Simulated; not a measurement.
# I6PdRb2, a composed functional: a self-consistent calculation at fixed positions

Program: an electronic-structure code (development build), plane waves with its own PAW datasets. The cell is strained, with displaced atoms. It was generated, and needn't be a real material.

## Input

Lengths are in Å, energies in eV and positions fractional. Keys for the starting density, mixing and convergence are left out.

```yaml
crystal:
  lattice:
    - [-0.042504, 5.920252, 5.581143]
    - [5.81321, -0.051229, 5.589868]
    - [5.506536, 5.622304, 0.255444]
  atoms:
    - { symbol: I, position: [0.770902, 0.266018, 0.235344] }
    - { symbol: I, position: [0.233593, 0.79311, 0.215735] }
    - { symbol: I, position: [0.220168, 0.793337, 0.736404] }
    - { symbol: I, position: [0.775168, 0.226479, 0.768737] }
    - { symbol: I, position: [0.208236, 0.215018, 0.782204] }
    - { symbol: I, position: [0.759869, 0.730467, 0.276215] }
    - { symbol: Pd, position: [0.053793, 0.976212, 0.960287] }
    - { symbol: Rb, position: [0.205286, 0.262395, 0.277941] }
    - { symbol: Rb, position: [0.80073, 0.703565, 0.751069] }
kpoints:
  mp_grid: { grid: [3, 3, 3], shift: [0.0, 0.0, 0.0] }
magnetization:
  spin_polarized: false
scf:
  occupations: { method: fermi_dirac }
  lower_state_search: "off"
hamiltonian:
  pseudopotentials: { kind: paw }
  xc: { exchange: rpw86, correlation: lyp }
basis:
  ecutwfc: 420
```

## Result

- Free energy: -58993.6989 eV per cell, -6554.8554 eV per atom (its zero depends on the PAW datasets)
- Energy extrapolated to zero smearing: -58993.6284 eV per cell
- Valence electrons: 138
- k-points at the start of the run: 14
- Spin: not polarised

Electrons near each atom are the smooth valence density's integral over a sphere (radii in Å: I 1.40, Pd 1.40, Rb 1.40). The spheres may overlap, only waves up to 11 Å⁻¹ are summed, and the values aren't ionic charges.

| Atom | Electrons |
|---|---|
| I 1 | 15.05 |
| I 2 | 15.13 |
| I 3 | 15.25 |
| I 4 | 15.08 |
| I 5 | 15.39 |
| I 6 | 15.06 |
| Pd 7 | 17.87 |
| Rb 8 | 7.42 |
| Rb 9 | 7.42 |

Long-wave Fourier components of the smooth valence density, as its integral over the cell times exp(-iG·r), in electrons:

| h k l | d, Å | Re | Im |
|---|---|---|---|
| 0 1 0 | 6.644 | 23.6 | 1.47 |
| 1 0 0 | 6.624 | 33.1 | -4.74 |
| 1 1 1 | 6.580 | 21.9 | 1.55 |
| 0 0 1 | 6.183 | 19.8 | 4.05 |
| 1 0 1 | 5.784 | 31.5 | 0.45 |
| 0 1 1 | 5.668 | 30.1 | 7.99 |
| 1 1 0 | 5.449 | 31.3 | -18.6 |
| 1 -1 0 | 4.181 | -0.51 | -15.8 |
| 2 1 1 | 4.061 | 0.78 | -7.78 |
| 1 2 1 | 4.029 | 1.39 | 1.69 |
| 1 1 2 | 3.928 | -0.54 | 0.19 |
| 0 1 -1 | 3.878 | 1.92 | -11.8 |
| 1 0 -1 | 3.835 | -1.65 | -13.9 |
| 2 0 1 | 3.553 | 11.3 | -3.51 |

This state isn't known to be the ground state.
